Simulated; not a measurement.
# Gd6Li2Co, PBE: a self-consistent calculation at fixed positions

Program: an electronic-structure code (development build), plane waves with its own PAW datasets. The cell is a known structure type with other elements put in, at an estimated volume. It was generated, and needn't be a real material.

## Input

Lengths are in Å, energies in eV and positions fractional. Keys for the starting density, mixing and convergence are left out.

```yaml
crystal:
  lattice:
    - [6.22735263, 0.0, 0.0]
    - [-3.11367632, 5.39305048, 0.0]
    - [0.0, 0.0, 5.82720162]
  atoms:
    - { symbol: Gd, position: [0.333, 0.0, 0.24] }
    - { symbol: Gd, position: [0.0, 0.333, 0.24] }
    - { symbol: Gd, position: [0.667, 0.667, 0.24] }
    - { symbol: Gd, position: [0.0, 0.667, 0.76] }
    - { symbol: Gd, position: [0.667, 0.0, 0.76] }
    - { symbol: Gd, position: [0.333, 0.333, 0.76] }
    - { symbol: Li, position: [0.3333, 0.6667, 0.5] }
    - { symbol: Li, position: [0.6667, 0.3333, 0.5] }
    - { symbol: Co, position: [0.0, 0.0, 0.0] }
kpoints:
  mp_grid: { grid: [4, 4, 3], shift: [0.0, 0.0, 0.5] }
magnetization:
  spin_polarized: true
scf:
  occupations: { method: gaussian, width: 0.016 }
hamiltonian:
  pseudopotentials: { kind: paw }
  xc: pbe
basis:
  ecutwfc: 420
```

## Result

- Free energy: -61523.2431 eV per cell, -6835.9159 eV per atom (its zero depends on the PAW datasets)
- Energy extrapolated to zero smearing: -61523.2427 eV per cell
- Valence electrons: 131
- k-points at the start of the run: 26 (the crystal's symmetry wasn't imposed)
- Spin: collinear
- Total spin moment of the cell: about -14.9 μB

Electrons near each atom are the smooth valence density's integral over a sphere (radii in Å: Gd 1.40, Li 1.40, Co 1.39). The spheres may overlap, only waves up to 11 Å⁻¹ are summed, and the values aren't ionic charges. The spin moments are the program's own, from other spheres that don't overlap.

| Atom | Electrons | Spin moment, μB |
|---|---|---|
| Gd 1 | 15.97 | -6.97 |
| Gd 2 | 15.97 | -6.97 |
| Gd 3 | 15.98 | 7.00 |
| Gd 4 | 15.97 | -6.97 |
| Gd 5 | 15.97 | -6.97 |
| Gd 6 | 15.98 | 7.00 |
| Li 7 | 3.45 | -0.04 |
| Li 8 | 3.45 | -0.04 |
| Co 9 | 17.33 | 0.01 |

Long-wave Fourier components of the smooth valence density, as its integral over the cell times exp(-iG·r), in electrons:

| h k l | d, Å | Re | Im |
|---|---|---|---|
| 0 0 1 | 5.827 | 16.2 | 0.00 |
| 0 1 0 | 5.393 | 13.1 | 0.00 |
| 1 -1 0 | 5.393 | 13.1 | 0.00 |
| 1 0 0 | 5.393 | 13.1 | 0.00 |
| 0 1 1 | 3.958 | 16.5 | 0.00 |
| 0 1 -1 | 3.958 | 16.5 | 0.00 |
| 1 -1 1 | 3.958 | 16.5 | 0.00 |
| 1 -1 -1 | 3.958 | 16.5 | 0.00 |
| 1 0 1 | 3.958 | 16.5 | 0.00 |
| 1 0 -1 | 3.958 | 16.5 | 0.00 |
| 1 -2 0 | 3.114 | -15.5 | 0.00 |
| 1 1 0 | 3.114 | -15.5 | 0.00 |
| 2 -1 0 | 3.114 | -15.5 | 0.00 |
| 0 0 2 | 2.914 | -44.2 | 0.00 |

This state isn't known to be the ground state.
